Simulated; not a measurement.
# Ir4B4Co2, a composed functional: a self-consistent calculation at fixed positions

Program: an electronic-structure code (development build), plane waves with its own PAW datasets. The cell is a known structure type with other elements put in, at an estimated volume. It was generated, and needn't be a real material.

## Input

Lengths are in Å, energies in eV and positions fractional. Keys for the starting density, mixing and convergence are left out.

```yaml
crystal:
  lattice:
    - [0.0, 4.246272, 2.725057]
    - [0.0, -4.246272, 2.725057]
    - [4.819444, 0.0, -2.725057]
  atoms:
    - { symbol: Ir, position: [0.74566, 0.49566, 0.99132] }
    - { symbol: Ir, position: [0.00434, 0.75434, 0.50868] }
    - { symbol: Ir, position: [0.25434, 0.50434, 0.00868] }
    - { symbol: Ir, position: [0.99566, 0.24566, 0.49132] }
    - { symbol: B, position: [0.697, 0.803, 0.25] }
    - { symbol: B, position: [0.053, 0.447, 0.25] }
    - { symbol: B, position: [0.303, 0.197, 0.75] }
    - { symbol: B, position: [0.947, 0.553, 0.75] }
    - { symbol: Co, position: [0.375, 0.125, 0.25] }
    - { symbol: Co, position: [0.625, 0.875, 0.75] }
kpoints:
  mp_grid: { grid: [3, 3, 2], shift: [0, 0, 0] }
magnetization:
  spin_polarized: false
scf:
  occupations: { method: fermi_dirac }
hamiltonian:
  pseudopotentials: { kind: paw }
  xc:
    exchange: pbe
    correlation: pbe
    exx: { coeff: 0.173, omega: 0.114 }
basis:
  ecutwfc: 420
```

## Result

The hybrid ran on the mesh above. Its free energy and density were then corrected to a 4×4×4 mesh, by adding the change that a PBE run showed between the two meshes.

- Free energy: -58611.1775 eV per cell, -5861.1178 eV per atom (its zero depends on the PAW datasets)
- Valence electrons: 114
- k-points at the start of the run: 8
- Spin: not polarised

Electrons near each atom are the smooth valence density's integral over a sphere (radii in Å: Ir 1.40, B 1.15, Co 1.39). The spheres may overlap, only waves up to 11 Å⁻¹ are summed, and the values aren't ionic charges.

| Atom | Electrons |
|---|---|
| Ir 1 | 17.26 |
| Ir 2 | 17.26 |
| Ir 3 | 17.26 |
| Ir 4 | 17.26 |
| B 5 | 4.18 |
| B 6 | 4.18 |
| B 7 | 4.18 |
| B 8 | 4.18 |
| Co 9 | 16.23 |
| Co 10 | 16.23 |

Long-wave Fourier components of the smooth valence density, as its integral over the cell times exp(-iG·r), in electrons:

| h k l | d, Å | Re | Im |
|---|---|---|---|
| 0 1 0 | 4.142 | -6.81 | 0.00 |
| 0 1 -1 | 4.142 | -6.80 | 0.00 |
| 1 0 0 | 4.142 | 6.81 | 0.00 |
| 1 0 -1 | 4.142 | -6.80 | 0.00 |
| 1 -1 1 | 3.186 | -19.7 | 0.00 |
| 1 -1 -1 | 3.186 | 19.7 | 0.00 |
| 0 1 1 | 2.632 | -33.8 | 0.00 |
| 0 1 -2 | 2.632 | -33.8 | 0.00 |
| 1 0 1 | 2.632 | -33.8 | 0.00 |
| 1 0 -2 | 2.632 | 33.8 | 0.00 |
| 1 -2 0 | 2.431 | 3.27 | 0.00 |
| 1 -2 1 | 2.431 | -3.27 | 0.00 |
| 2 -1 0 | 2.431 | -3.27 | 0.00 |
| 2 -1 -1 | 2.431 | -3.27 | 0.00 |

This state isn't known to be the ground state.
